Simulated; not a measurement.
# Fe4Cr4P3, LDA +U: a self-consistent calculation at fixed positions

Program: an electronic-structure code (development build), plane waves with its own PAW datasets. The cell is a crystal's, with a point defect. It was generated, and needn't be a real material.

## Input

Lengths are in Å, energies in eV and positions fractional. Keys for the starting density, mixing and convergence are left out.

```yaml
crystal:
  lattice:
    - [5.862202, -0.025029, -0.075128]
    - [-0.015314, 3.434251, 0.017441]
    - [-0.085754, 0.032536, 6.670234]
  atoms:
    - { symbol: Fe, position: [0.148033, 0.27849, 0.5677] }
    - { symbol: Fe, position: [0.31218, 0.740723, 0.04304] }
    - { symbol: Fe, position: [0.61057, 0.247688, 0.941696] }
    - { symbol: Fe, position: [0.832874, 0.71472, 0.434233] }
    - { symbol: Cr, position: [0.030928, 0.247082, 0.153228] }
    - { symbol: Cr, position: [0.481539, 0.736205, 0.686295] }
    - { symbol: Cr, position: [0.490274, 0.276795, 0.332015] }
    - { symbol: Cr, position: [0.977196, 0.722516, 0.840079] }
    - { symbol: P, position: [0.820009, 0.312272, 0.619122] }
    - { symbol: P, position: [0.736191, 0.72341, 0.140321] }
    - { symbol: P, position: [0.22545, 0.784849, 0.366913] }
kpoints:
  mp_grid: { grid: [3, 5, 3], shift: [0.0, 0.5, 0.0] }
magnetization:
  spin_polarized: false
scf:
  occupations: { method: gaussian, width: 0.0387 }
  lower_state_search: "off"
hamiltonian:
  pseudopotentials: { kind: paw }
  xc: lda
  hubbard:
    projectors: all-electron-ortho-atomic
    sites: [{ species: Cr, l: d, u_eff: 4.28 }]
basis:
  ecutwfc: 420
```

## Result

- Free energy: -33129.6592 eV per cell, -3011.7872 eV per atom (its zero depends on the PAW datasets)
- Energy extrapolated to zero smearing: -33129.6547 eV per cell
- Valence electrons: 135
- k-points at the start of the run: 23
- Spin: not polarised

Electrons near each atom are the smooth valence density's integral over a sphere (radii in Å: Fe 1.40, Cr 1.40, P 1.39). The spheres may overlap, only waves up to 11 Å⁻¹ are summed, and the values aren't ionic charges.

| Atom | Electrons |
|---|---|
| Fe 1 | 16.61 |
| Fe 2 | 16.10 |
| Fe 3 | 16.15 |
| Fe 4 | 17.06 |
| Cr 5 | 13.68 |
| Cr 6 | 13.39 |
| Cr 7 | 13.72 |
| Cr 8 | 13.64 |
| P 9 | 6.38 |
| P 10 | 5.47 |
| P 11 | 5.46 |

Eigenvalues of the Hubbard occupation matrices (for one spin):

- Cr 5 3d: 0.17 0.36 0.61 0.71 0.79
- Cr 6 3d: 0.17 0.29 0.62 0.71 0.79
- Cr 7 3d: 0.25 0.45 0.61 0.63 0.75
- Cr 8 3d: 0.20 0.36 0.63 0.70 0.75

Long-wave Fourier components of the smooth valence density, as its integral over the cell times exp(-iG·r), in electrons:

| h k l | d, Å | Re | Im |
|---|---|---|---|
| 0 0 1 | 6.668 | 0.81 | -0.90 |
| 1 0 0 | 5.861 | 0.87 | -2.55 |
| 1 0 -1 | 4.459 | -5.65 | -1.34 |
| 1 0 1 | 4.347 | -8.75 | -3.59 |
| 0 1 0 | 3.434 | -10.5 | 2.11 |
| 0 0 2 | 3.334 | 15.5 | 0.70 |
| 0 1 1 | 3.065 | -7.97 | 0.99 |
| 0 1 -1 | 3.041 | 16.3 | 3.08 |
| 1 -1 0 | 2.974 | 0.46 | -3.89 |
| 1 1 0 | 2.952 | -3.76 | 1.30 |
| 1 0 -2 | 2.930 | 24.9 | 4.66 |
| 2 0 0 | 2.930 | 16.2 | -1.32 |
| 1 0 2 | 2.867 | -20.1 | -8.14 |
| 1 -1 -1 | 2.738 | -23.6 | 2.50 |

This state isn't known to be the ground state.
